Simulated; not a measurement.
# LuBi2O4Br, PBE: a self-consistent calculation at fixed positions

Program: an electronic-structure code (development build), plane waves with its own PAW datasets. The cell matches entry 1526531 of the Crystallography Open Database, at 0.985 times its volume per atom.

## Input

Lengths are in Å, energies in eV and positions fractional. Keys for the starting density, mixing and convergence are left out.

```yaml
crystal:
  lattice:
    - [3.82165, 0.0, 0.0]
    - [0.0, 3.82165, 0.0]
    - [0.0, 0.0, 9.074527]
  atoms:
    - { symbol: Lu, position: [0.0, 0.0, 0.0] }
    - { symbol: Bi, position: [0.5, 0.5, 0.7293] }
    - { symbol: Bi, position: [0.5, 0.5, 0.2707] }
    - { symbol: O, position: [0.5, 0.0, 0.854] }
    - { symbol: O, position: [0.0, 0.5, 0.854] }
    - { symbol: O, position: [0.5, 0.0, 0.146] }
    - { symbol: O, position: [0.0, 0.5, 0.146] }
    - { symbol: Br, position: [0.0, 0.0, 0.5] }
kpoints:
  mp_grid: { grid: [5, 5, 2], shift: [0.5, 0.5, 0.5] }
magnetization:
  spin_polarized: false
scf:
  occupations: { method: fermi_dirac }
  lower_state_search: "off"
hamiltonian:
  pseudopotentials: { kind: paw }
  xc: pbe
basis:
  ecutwfc: 420
```

## Result

- Free energy: -44583.9788 eV per cell, -5572.9974 eV per atom (its zero depends on the PAW datasets)
- Energy extrapolated to zero smearing: -44583.9788 eV per cell
- Valence electrons: 86
- k-points at the start of the run: 6
- Spin: not polarised

Electrons near each atom are the smooth valence density's integral over a sphere (radii in Å: Lu 1.40, Bi 1.40, O 0.95, Br 1.40). The spheres may overlap, only waves up to 11 Å⁻¹ are summed, and the values aren't ionic charges.

| Atom | Electrons |
|---|---|
| Lu 1 | 23.01 |
| Bi 2 | 12.78 |
| Bi 3 | 12.78 |
| O 4 | 5.72 |
| O 5 | 5.72 |
| O 6 | 5.72 |
| O 7 | 5.72 |
| Br 8 | 6.09 |

Long-wave Fourier components of the smooth valence density, as its integral over the cell times exp(-iG·r), in electrons:

| h k l | d, Å | Re | Im |
|---|---|---|---|
| 0 0 1 | 9.075 | 28.0 | 0.00 |
| 0 0 2 | 4.537 | -1.05 | 0.00 |
| 0 1 0 | 3.822 | 4.19 | 0.00 |
| 1 0 0 | 3.822 | 4.19 | 0.00 |
| 0 1 1 | 3.522 | 17.5 | 0.00 |
| 0 1 -1 | 3.522 | 17.5 | 0.00 |
| 1 0 1 | 3.522 | 17.5 | 0.00 |
| 1 0 -1 | 3.522 | 17.5 | 0.00 |
| 0 0 3 | 3.025 | 3.61 | 0.00 |
| 0 1 2 | 2.923 | 34.5 | 0.00 |
| 0 1 -2 | 2.923 | 34.5 | 0.00 |
| 1 0 2 | 2.923 | 34.5 | 0.00 |
| 1 0 -2 | 2.923 | 34.5 | 0.00 |
| 1 1 0 | 2.702 | 15.5 | 0.00 |

This state isn't known to be the ground state.
